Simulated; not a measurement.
# Ge2Pd2Sm, a composed functional: a self-consistent calculation at fixed positions

Program: an electronic-structure code (development build), plane waves with its own PAW datasets. The cell is a known structure type with other elements put in, at an estimated volume. It was generated, and needn't be a real material.

## Input

Lengths are in Å, energies in eV and positions fractional. Keys for the starting density, mixing and convergence are left out.

```yaml
crystal:
  lattice:
    - [0.0, 4.197428, 0.0]
    - [4.197428, 0.0, 0.0]
    - [2.098714, 2.098714, -5.11709]
  atoms:
    - { symbol: Ge, position: [0.386, 0.386, 0.228] }
    - { symbol: Ge, position: [0.614, 0.614, 0.772] }
    - { symbol: Pd, position: [0.75, 0.25, 0.5] }
    - { symbol: Pd, position: [0.25, 0.75, 0.5] }
    - { symbol: Sm, position: [0.0, 0.0, 0.0] }
kpoints:
  mp_grid: { grid: [5, 5, 4], shift: [0.5, 0.5, 0.0] }
magnetization:
  spin_polarized: false
scf:
  occupations: { method: fermi_dirac }
  lower_state_search: "off"
hamiltonian:
  pseudopotentials: { kind: paw }
  xc: { exchange: { rpw86: 0.32, rpbe: 0.68 }, correlation: pbe }
basis:
  ecutwfc: 420
```

## Result

- Free energy: -30873.1618 eV per cell, -6174.6324 eV per atom (its zero depends on the PAW datasets)
- Energy extrapolated to zero smearing: -30872.7519 eV per cell
- Valence electrons: 80
- k-points at the start of the run: 33
- Spin: not polarised

Electrons near each atom are the smooth valence density's integral over a sphere (radii in Å: Ge 1.40, Pd 1.40, Sm 1.40). The spheres may overlap, only waves up to 11 Å⁻¹ are summed, and the values aren't ionic charges.

| Atom | Electrons |
|---|---|
| Ge 1 | 13.35 |
| Ge 2 | 13.35 |
| Pd 3 | 17.54 |
| Pd 4 | 17.54 |
| Sm 5 | 13.72 |

Long-wave Fourier components of the smooth valence density, as its integral over the cell times exp(-iG·r), in electrons:

| h k l | d, Å | Re | Im |
|---|---|---|---|
| 0 0 1 | 5.117 | -14.9 | 0.00 |
| 0 1 0 | 3.884 | -5.90 | 0.00 |
| 0 1 1 | 3.884 | -5.90 | 0.00 |
| 1 0 0 | 3.884 | -5.90 | 0.00 |
| 1 0 1 | 3.884 | -5.90 | 0.00 |
| 1 1 1 | 2.968 | 4.61 | 0.00 |
| 1 -1 0 | 2.968 | 4.61 | 0.00 |
| 0 1 2 | 2.647 | 17.3 | 0.00 |
| 0 1 -1 | 2.647 | 17.3 | 0.00 |
| 1 0 2 | 2.647 | 17.3 | 0.00 |
| 1 0 -1 | 2.647 | 17.3 | 0.00 |
| 1 1 0 | 2.567 | 29.9 | 0.00 |
| 1 1 2 | 2.567 | 29.9 | 0.00 |
| 1 -1 1 | 2.567 | 29.9 | 0.00 |

This state isn't known to be the ground state.
